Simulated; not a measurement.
# Se4Ca6Au2, PBE: a self-consistent calculation at fixed positions

Program: an electronic-structure code (development build), plane waves with its own PAW datasets. The cell is a known structure type with other elements put in, then strained and with its atoms displaced. It was generated, and needn't be a real material.

## Input

Lengths are in Å, energies in eV and positions fractional. Keys for the starting density, mixing and convergence are left out.

```yaml
crystal:
  lattice:
    - [4.054313, 2.411666, 6.064502]
    - [-4.016919, 2.423795, 6.034053]
    - [0.029201, -4.735045, 6.009515]
  atoms:
    - { symbol: Se, position: [0.134885, 0.143944, 0.136599] }
    - { symbol: Se, position: [0.363855, 0.350438, 0.365409] }
    - { symbol: Se, position: [0.858751, 0.858326, 0.868106] }
    - { symbol: Se, position: [0.643099, 0.642282, 0.64345] }
    - { symbol: Ca, position: [0.966984, 0.530773, 0.245923] }
    - { symbol: Ca, position: [0.247721, 0.965598, 0.529693] }
    - { symbol: Ca, position: [0.536378, 0.249357, 0.970259] }
    - { symbol: Ca, position: [0.021441, 0.465667, 0.758526] }
    - { symbol: Ca, position: [0.74481, 0.033317, 0.471718] }
    - { symbol: Ca, position: [0.468014, 0.760497, 0.026525] }
    - { symbol: Au, position: [0.002251, 0.003523, 0.995223] }
    - { symbol: Au, position: [0.488088, 0.496512, 0.496593] }
kpoints:
  mp_grid: { grid: [3, 3, 3], shift: [0.0, 0.5, 0.5] }
magnetization:
  spin_polarized: false
scf:
  occupations: { method: fermi_dirac }
  lower_state_search: "off"
hamiltonian:
  pseudopotentials: { kind: paw }
  xc: pbe
basis:
  ecutwfc: 420
```

## Result

- Free energy: -59088.1049 eV per cell, -4924.0087 eV per atom (its zero depends on the PAW datasets)
- Energy extrapolated to zero smearing: -59087.9318 eV per cell
- Valence electrons: 162
- k-points at the start of the run: 14
- Spin: not polarised

Electrons near each atom are the smooth valence density's integral over a sphere (radii in Å: Se 1.40, Ca 1.40, Au 1.40). The spheres may overlap, only waves up to 11 Å⁻¹ are summed, and the values aren't ionic charges.

| Atom | Electrons |
|---|---|
| Se 1 | 15.10 |
| Se 2 | 15.13 |
| Se 3 | 15.09 |
| Se 4 | 15.04 |
| Ca 5 | 8.39 |
| Ca 6 | 8.38 |
| Ca 7 | 8.38 |
| Ca 8 | 8.40 |
| Ca 9 | 8.39 |
| Ca 10 | 8.38 |
| Au 11 | 17.91 |
| Au 12 | 17.88 |

Long-wave Fourier components of the smooth valence density, as its integral over the cell times exp(-iG·r), in electrons:

| h k l | d, Å | Re | Im |
|---|---|---|---|
| 0 0 1 | 6.627 | 1.33 | 0.64 |
| 1 0 0 | 6.572 | 0.22 | 0.10 |
| 0 1 0 | 6.558 | 0.99 | -1.43 |
| 1 1 1 | 6.036 | 0.54 | -2.72 |
| 1 1 0 | 5.643 | 11.1 | 0.07 |
| 1 0 1 | 5.560 | 14.1 | 2.27 |
| 0 1 1 | 5.516 | 11.8 | 0.89 |
| 0 1 -1 | 4.111 | 62.3 | 0.67 |
| 1 0 -1 | 4.100 | 63.5 | 1.31 |
| 1 -1 0 | 4.035 | 60.6 | 0.00 |
| 2 1 1 | 3.825 | -10.5 | 3.67 |
| 1 1 2 | 3.806 | -9.85 | 4.21 |
| 1 2 1 | 3.805 | -10.2 | 0.76 |
| 1 1 -1 | 3.516 | -1.30 | -2.32 |

This state isn't known to be the ground state.
